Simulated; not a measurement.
# Mn2Bi2, PBE: a self-consistent calculation at fixed positions

Program: an electronic-structure code (development build), plane waves with its own PAW datasets. The cell is strained, with displaced atoms. It was generated, and needn't be a real material.

## Input

Lengths are in Å, energies in eV and positions fractional. Keys for the starting density, mixing and convergence are left out.

```yaml
crystal:
  lattice:
    - [4.3397, -0.027341, -0.077456]
    - [-2.193529, 3.680062, 0.053895]
    - [-0.110239, 0.024926, 6.184556]
  atoms:
    - { symbol: Mn, position: [0.980574, 0.0127, 0.975172] }
    - { symbol: Mn, position: [0.982558, 0.969758, 0.505518] }
    - { symbol: Bi, position: [0.352913, 0.625584, 0.258843] }
    - { symbol: Bi, position: [0.655159, 0.343533, 0.76726] }
kpoints:
  mp_grid: { grid: [5, 5, 3], shift: [0.0, 0.5, 0.0] }
magnetization:
  spin_polarized: false
scf:
  occupations: { method: fermi_dirac }
  lower_state_search: "off"
hamiltonian:
  pseudopotentials: { kind: paw }
  xc: pbe
basis:
  ecutwfc: 420
```

## Result

- Free energy: -32586.8981 eV per cell, -8146.7245 eV per atom (its zero depends on the PAW datasets)
- Energy extrapolated to zero smearing: -32586.6921 eV per cell
- Valence electrons: 60
- k-points at the start of the run: 38
- Spin: not polarised

Electrons near each atom are the smooth valence density's integral over a sphere (radii in Å: Mn 1.40, Bi 1.40). The spheres may overlap, only waves up to 11 Å⁻¹ are summed, and the values aren't ionic charges.

| Atom | Electrons |
|---|---|
| Mn 1 | 14.21 |
| Mn 2 | 14.17 |
| Bi 3 | 12.82 |
| Bi 4 | 12.87 |

Long-wave Fourier components of the smooth valence density, as the integral over the cell of the density times exp(-iG·r), in electrons:

| h k l | d, Å | Re | Im |
|---|---|---|---|
| 0 0 1 | 6.181 | 0.51 | 2.54 |
| 1 -1 0 | 3.754 | 18.1 | 2.04 |
| 1 0 0 | 3.713 | 11.9 | 3.00 |
| 0 1 0 | 3.666 | 10.9 | 0.09 |
| 1 -1 -1 | 3.259 | -16.6 | 1.67 |
| 1 0 -1 | 3.221 | 13.6 | -1.18 |
| 0 1 1 | 3.164 | 12.7 | -0.67 |
| 1 -1 1 | 3.160 | 14.9 | 1.80 |
| 1 0 1 | 3.146 | -14.0 | 3.63 |
| 0 1 -1 | 3.143 | -12.8 | -7.26 |
| 0 0 2 | 3.091 | 4.54 | 5.22 |
| 1 -1 -2 | 2.428 | 20.4 | -0.96 |
| 1 0 -2 | 2.407 | 24.8 | 0.93 |
| 0 1 2 | 2.372 | 25.0 | 2.60 |

This state isn't known to be the ground state. Spin polarisation was switched off, and a magnetic state may lie much lower.
